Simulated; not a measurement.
# Se2Pt4Si6, r2SCAN: a self-consistent calculation at fixed positions

Program: an electronic-structure code (development build), plane waves with its own PAW datasets. The cell is a known structure type with other elements put in, at an estimated volume. It was generated, and needn't be a real material.

## Input

Lengths are in Å, energies in eV and positions fractional. Keys for the starting density, mixing and convergence are left out.

```yaml
crystal:
  lattice:
    - [3.608065, 0.0, 0.0]
    - [0.0, 9.475958, 0.0]
    - [0.0, 0.0, 5.677144]
  atoms:
    - { symbol: Se, position: [0.0, 0.60503, 0.0003] }
    - { symbol: Se, position: [0.0, 0.39497, 0.5003] }
    - { symbol: Pt, position: [0.5, 0.03196, 0.0] }
    - { symbol: Pt, position: [0.5, 0.96804, 0.5] }
    - { symbol: Pt, position: [0.0, 0.28522, 0.003] }
    - { symbol: Pt, position: [0.0, 0.71478, 0.503] }
    - { symbol: Si, position: [0.5, 0.2218, 0.6822] }
    - { symbol: Si, position: [0.5, 0.7782, 0.1822] }
    - { symbol: Si, position: [0.5, 0.4328, 0.1676] }
    - { symbol: Si, position: [0.5, 0.5672, 0.6676] }
    - { symbol: Si, position: [0.0, 0.131, 0.3482] }
    - { symbol: Si, position: [0.0, 0.869, 0.8482] }
kpoints:
  mp_grid: { grid: [5, 2, 3], shift: [0.5, 0.5, 0.5] }
magnetization:
  spin_polarized: false
scf:
  occupations: { method: cold, width: 0.1752 }
  lower_state_search: "off"
hamiltonian:
  pseudopotentials: { kind: paw }
  xc: r2scan
basis:
  ecutwfc: 500
```

## Result

- Free energy: -64935.9789 eV per cell, -5411.3316 eV per atom (its zero depends on the PAW datasets)
- Energy extrapolated to zero smearing: -64935.9855 eV per cell
- Valence electrons: 128
- k-points at the start of the run: 6
- Spin: not polarised

Electrons near each atom are the smooth valence density's integral over a sphere (radii in Å: Se 1.40, Pt 1.40, Si 1.40). The spheres may overlap, only waves up to 11 Å⁻¹ are summed, and the values aren't ionic charges.

| Atom | Electrons |
|---|---|
| Se 1 | 15.18 |
| Se 2 | 15.18 |
| Pt 3 | 17.08 |
| Pt 4 | 17.08 |
| Pt 5 | 17.20 |
| Pt 6 | 17.20 |
| Si 7 | 3.39 |
| Si 8 | 3.39 |
| Si 9 | 3.46 |
| Si 10 | 3.46 |
| Si 11 | 3.43 |
| Si 12 | 3.43 |

Long-wave Fourier components of the smooth valence density, as its integral over the cell times exp(-iG·r), in electrons:

| h k l | d, Å | Re | Im |
|---|---|---|---|
| 0 1 0 | 9.476 | 1.42 | 0.00 |
| 0 1 1 | 4.870 | -0.78 | -15.0 |
| 0 1 -1 | 4.870 | 0.78 | -15.0 |
| 0 2 0 | 4.738 | 5.52 | 0.00 |
| 0 2 1 | 3.638 | 0.71 | -18.8 |
| 0 2 -1 | 3.638 | -0.71 | -18.8 |
| 1 0 0 | 3.608 | 20.9 | 0.00 |
| 1 1 0 | 3.372 | -43.2 | 0.00 |
| 1 -1 0 | 3.372 | -43.2 | 0.00 |
| 0 3 0 | 3.159 | 38.0 | 0.00 |
| 1 1 1 | 2.899 | -2.51 | -2.93 |
| 1 1 -1 | 2.899 | 2.51 | -2.93 |
| 1 -1 1 | 2.899 | 2.51 | 2.93 |
| 1 -1 -1 | 2.899 | -2.51 | 2.93 |

This state isn't known to be the ground state.
